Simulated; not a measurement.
# CaF4, r2SCAN: a self-consistent calculation at fixed positions

Program: an electronic-structure code (development build), plane waves with its own PAW datasets. The system is an isolated atom, molecule or cluster in a periodic box.

## Input

Lengths are in Å, energies in eV and positions fractional. Keys for the starting density, mixing and convergence are left out.

```yaml
crystal:
  lattice:
    - [11.871618, 0.0, 0.0]
    - [0.0, 11.35826, 0.0]
    - [0.0, 0.0, 12.486198]
  atoms:
    - { symbol: Ca, position: [0.490976527, 0.495446467, 0.502777805] }
    - { symbol: F, position: [0.607805586, 0.590079598, 0.392825322] }
    - { symbol: F, position: [0.593150318, 0.55598278, 0.627109675] }
    - { symbol: F, position: [0.403476234, 0.438446542, 0.372890325] }
    - { symbol: F, position: [0.392194414, 0.409920402, 0.601906002] }
kpoints:
  mp_grid: { grid: [1, 1, 1], shift: [0.0, 0.0, 0.0] }
magnetization:
  spin_polarized: false
scf:
  occupations: { method: gaussian, width: 0.0795 }
  lower_state_search: "off"
hamiltonian:
  pseudopotentials: { kind: paw }
  xc: r2scan
basis:
  ecutwfc: 500
```

## Result

- Free energy: -5056.2700 eV per cell, -1011.2540 eV per atom (its zero depends on the PAW datasets)
- Energy extrapolated to zero smearing: -5056.2157 eV per cell
- Valence electrons: 38
- k-points at the start of the run: 1
- Spin: not polarised

Electrons near each atom are the smooth valence density's integral over a sphere (radii in Å: Ca 1.40, F 0.96). The spheres may overlap, only waves up to 11 Å⁻¹ are summed, and the values aren't ionic charges.

| Atom | Electrons |
|---|---|
| Ca 1 | 8.91 |
| F 2 | 6.48 |
| F 3 | 6.52 |
| F 4 | 6.54 |
| F 5 | 6.57 |

Long-wave Fourier components of the smooth valence density, as its integral over the cell times exp(-iG·r), in electrons:

| h k l | d, Å | Re | Im |
|---|---|---|---|
| 0 0 1 | 12.486 | -29.9 | -0.02 |
| 1 0 0 | 11.872 | -31.5 | -0.64 |
| 0 1 0 | 11.358 | -33.9 | -0.51 |
| 1 0 1 | 8.604 | 24.8 | 0.59 |
| 1 0 -1 | 8.604 | 25.4 | 0.74 |
| 0 1 1 | 8.402 | 27.8 | 0.43 |
| 0 1 -1 | 8.402 | 25.8 | 0.56 |
| 1 1 0 | 8.207 | 20.7 | 0.98 |
| 1 -1 0 | 8.207 | 35.8 | 0.14 |
| 1 1 1 | 6.858 | -16.8 | -0.69 |
| 1 1 -1 | 6.858 | -17.1 | -1.32 |
| 1 -1 1 | 6.858 | -27.0 | -0.21 |
| 1 -1 -1 | 6.858 | -29.5 | -0.15 |
| 0 0 2 | 6.243 | 11.0 | -0.19 |

This state isn't known to be the ground state.
